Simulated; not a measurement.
# KMgF3, r2SCAN: a self-consistent calculation at fixed positions

Program: an electronic-structure code (development build), plane waves with its own PAW datasets. The cell is strained, with displaced atoms. It was generated, and needn't be a real material.

## Input

Lengths are in Å, energies in eV and positions fractional. Keys for the starting density, mixing and convergence are left out.

```yaml
crystal:
  lattice:
    - [4.183304, -0.060633, 0.087888]
    - [-0.060633, 3.689051, 0.030124]
    - [0.087888, 0.030124, 3.955225]
  atoms:
    - { symbol: K, position: [0.497855, 0.462919, 0.50995] }
    - { symbol: Mg, position: [0.02351, 0.031174, 0.984138] }
    - { symbol: F, position: [0.531794, 0.017582, 0.028847] }
    - { symbol: F, position: [0.983058, 0.498089, 0.012676] }
    - { symbol: F, position: [0.070732, 0.01934, 0.528952] }
kpoints:
  mp_grid: { grid: [4, 5, 5], shift: [0.5, 0.5, 0.0] }
magnetization:
  spin_polarized: false
scf:
  occupations: { method: fermi_dirac }
  lower_state_search: "off"
hamiltonian:
  pseudopotentials: { kind: paw }
  xc: r2scan
basis:
  ecutwfc: 500
```

## Result

- Free energy: -5906.5699 eV per cell, -1181.3140 eV per atom (its zero depends on the PAW datasets)
- Energy extrapolated to zero smearing: -5906.5699 eV per cell
- Valence electrons: 40
- k-points at the start of the run: 50
- Spin: not polarised

Electrons near each atom are the smooth valence density's integral over a sphere (radii in Å: K 1.40, Mg 1.40, F 0.96). The spheres may overlap, only waves up to 11 Å⁻¹ are summed, and the values aren't ionic charges.

| Atom | Electrons |
|---|---|
| K 1 | 7.91 |
| Mg 2 | 10.52 |
| F 3 | 6.77 |
| F 4 | 6.84 |
| F 5 | 6.82 |

Long-wave Fourier components of the smooth valence density, as its integral over the cell times exp(-iG·r), in electrons:

| h k l | d, Å | Re | Im |
|---|---|---|---|
| 1 0 0 | 4.179 | 7.25 | -2.05 |
| 0 0 1 | 3.952 | 7.79 | 0.70 |
| 0 1 0 | 3.687 | 7.70 | -4.36 |
| 1 0 1 | 2.936 | 7.91 | 4.88 |
| 1 0 -1 | 2.811 | 6.15 | 1.15 |
| 1 -1 0 | 2.809 | 5.91 | -2.42 |
| 1 1 0 | 2.723 | 5.07 | -3.04 |
| 0 1 1 | 2.719 | 6.05 | 0.55 |
| 0 1 -1 | 2.674 | 5.57 | -1.12 |
| 1 -1 1 | 2.308 | -10.6 | 5.43 |
| 1 1 1 | 2.286 | -9.61 | 2.97 |
| 1 -1 -1 | 2.272 | -11.0 | -0.33 |
| 1 1 -1 | 2.201 | -10.7 | -2.35 |
| 2 0 0 | 2.089 | 19.6 | -5.70 |

This state isn't known to be the ground state.
